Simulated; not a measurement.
# RhF6Ba, a composed functional: a self-consistent calculation at fixed positions

Program: an electronic-structure code (development build), plane waves with its own PAW datasets. The cell is a known structure type with other elements put in, at an estimated volume. It was generated, and needn't be a real material.

## Input

Lengths are in Å, energies in eV and positions fractional. Keys for the starting density, mixing and convergence are left out.

```yaml
crystal:
  lattice:
    - [3.742426, 2.160695, 2.456527]
    - [-3.742426, 2.160695, 2.456527]
    - [0.0, -4.32138, 2.456527]
  atoms:
    - { symbol: Rh, position: [0.0, 0.0, 0.0] }
    - { symbol: F, position: [0.2369, 0.3236, 0.9315] }
    - { symbol: F, position: [0.9315, 0.2369, 0.3236] }
    - { symbol: F, position: [0.3236, 0.9315, 0.2369] }
    - { symbol: F, position: [0.7631, 0.6764, 0.0685] }
    - { symbol: F, position: [0.0685, 0.7631, 0.6764] }
    - { symbol: F, position: [0.6764, 0.0685, 0.7631] }
    - { symbol: Ba, position: [0.5, 0.5001, 0.5] }
kpoints:
  mp_grid: { grid: [4, 4, 4], shift: [0.5, 0.5, 0.5] }
magnetization:
  spin_polarized: false
scf:
  occupations: { method: fermi_dirac }
  lower_state_search: "off"
hamiltonian:
  pseudopotentials: { kind: paw }
  xc: { exchange: { rpw86: 0.85, slater: 0.15 }, correlation: pbesol }
basis:
  ecutwfc: 420
```

## Result

- Free energy: -17271.6330 eV per cell, -2158.9541 eV per atom (its zero depends on the PAW datasets)
- Energy extrapolated to zero smearing: -17271.5073 eV per cell
- Valence electrons: 69
- k-points at the start of the run: 32
- Spin: not polarised

Electrons near each atom are the smooth valence density's integral over a sphere (radii in Å: Rh 1.40, F 0.96, Ba 1.40). The spheres may overlap, only waves up to 11 Å⁻¹ are summed, and the values aren't ionic charges.

| Atom | Electrons |
|---|---|
| Rh 1 | 16.62 |
| F 2 | 6.66 |
| F 3 | 6.66 |
| F 4 | 6.66 |
| F 5 | 6.66 |
| F 6 | 6.66 |
| F 7 | 6.66 |
| Ba 8 | 7.26 |

Long-wave Fourier components of the smooth valence density, as the integral over the cell of the density times exp(-iG·r), in electrons:

| h k l | d, Å | Re | Im |
|---|---|---|---|
| 0 1 0 | 4.867 | 14.4 | 0.00 |
| 1 0 0 | 4.867 | 14.4 | 0.00 |
| 0 0 1 | 4.867 | 14.4 | 0.00 |
| 0 1 -1 | 3.742 | 13.6 | 0.00 |
| 1 0 -1 | 3.742 | 13.6 | 0.00 |
| 1 -1 0 | 3.742 | 13.6 | 0.00 |
| 1 1 0 | 3.203 | 9.42 | 0.00 |
| 0 1 1 | 3.203 | 9.42 | 0.00 |
| 1 0 1 | 3.203 | 9.42 | 0.00 |
| 1 1 -1 | 2.967 | 16.3 | 0.00 |
| 1 -1 1 | 2.967 | 16.3 | 0.00 |
| 1 -1 -1 | 2.967 | 16.3 | 0.00 |
| 1 1 1 | 2.457 | -22.3 | 0.00 |
| 0 2 0 | 2.434 | 1.78 | 0.00 |

This state isn't known to be the ground state.
